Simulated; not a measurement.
# Li6Tb2O4, PBE: a self-consistent calculation at fixed positions

Program: an electronic-structure code (development build), plane waves with its own PAW datasets. The cell is a known structure type with other elements put in, at an estimated volume. It was generated, and needn't be a real material.

## Input

Lengths are in Å, energies in eV and positions fractional. Keys for the starting density, mixing and convergence are left out.

```yaml
crystal:
  lattice:
    - [3.89691107, 0.0, 6.16946854]
    - [-1.94845504, 3.37482661, 0.0]
    - [3.89691107, 0.0, -6.16946854]
  atoms:
    - { symbol: Li, position: [0.49015, 0.6667, 0.84315] }
    - { symbol: Li, position: [0.99015, 0.6667, 0.34315] }
    - { symbol: Li, position: [0.00985, 0.3333, 0.65685] }
    - { symbol: Li, position: [0.50985, 0.3333, 0.15685] }
    - { symbol: Li, position: [0.25, 0.0, 0.75] }
    - { symbol: Li, position: [0.75, 0.0, 0.25] }
    - { symbol: Tb, position: [0.0, 0.0, 0.0], spin: 3.86 }
    - { symbol: Tb, position: [0.5, 0.0, 0.5], spin: -3.86 }
    - { symbol: O, position: [0.28911, 0.6667, 0.04419] }
    - { symbol: O, position: [0.78911, 0.6667, 0.54419] }
    - { symbol: O, position: [0.21089, 0.3333, 0.45581] }
    - { symbol: O, position: [0.71089, 0.3333, 0.95581] }
kpoints:
  mp_grid: { grid: [3, 5, 3], shift: [0.5, 0.0, 0.5] }
magnetization:
  spin_polarized: true
scf:
  occupations: { method: fermi_dirac, width: 0.025 }
  lower_state_search: "off"
hamiltonian:
  pseudopotentials: { kind: paw }
  xc: pbe
basis:
  ecutwfc: 420
```

## Result

- Free energy: -23389.3163 eV per cell, -1949.1097 eV per atom (its zero depends on the PAW datasets)
- Valence electrons: 80
- Spin: collinear
- Total spin moment of the cell: about 0.0 μB

Electrons near each atom are the smooth valence density's integral over a sphere (radii in Å: Li 1.40, Tb 1.40, O 0.95). The spheres may overlap, only waves up to 11 Å⁻¹ are summed, and the values aren't ionic charges. The spin moments are the program's own, from other spheres that don't overlap.

| Atom | Electrons | Spin moment, μB |
|---|---|---|
| Li 1 | 2.78 | 0.00 |
| Li 2 | 2.78 | 0.00 |
| Li 3 | 2.78 | 0.00 |
| Li 4 | 2.78 | 0.00 |
| Li 5 | 2.67 | 0.00 |
| Li 6 | 2.67 | 0.00 |
| Tb 7 | 16.75 | 5.58 |
| Tb 8 | 16.75 | -5.58 |
| O 9 | 5.48 | 0.00 |
| O 10 | 5.48 | 0.00 |
| O 11 | 5.48 | 0.00 |
| O 12 | 5.48 | 0.00 |

Long-wave Fourier components of the smooth valence density, as its integral over the cell times exp(-iG·r), in electrons:

| h k l | d, Å | Re | Im |
|---|---|---|---|
| 1 0 -1 | 6.170 | 22.4 | 0.00 |
| 0 1 0 | 3.375 | 15.6 | 0.00 |
| 1 0 1 | 3.375 | 15.6 | 0.00 |
| 1 -1 1 | 3.375 | 15.6 | 0.00 |
| 2 0 -2 | 3.085 | 6.81 | 0.00 |
| 1 1 -1 | 2.961 | 31.7 | 0.00 |
| 1 -1 -1 | 2.961 | 11.0 | 0.00 |
| 0 0 2 | 2.961 | 31.7 | 0.00 |
| 2 0 0 | 2.961 | 11.0 | 0.00 |
| 0 1 -2 | 2.961 | 11.0 | 0.00 |
| 2 -1 0 | 2.961 | 31.7 | 0.00 |
| 2 1 -2 | 2.277 | 35.1 | 0.00 |
| 2 -1 -2 | 2.277 | 23.0 | 0.00 |
| 1 0 -3 | 2.277 | 35.0 | 0.00 |

This state isn't known to be the ground state. An open f shell has many self-consistent states, and a run often ends in a higher one.
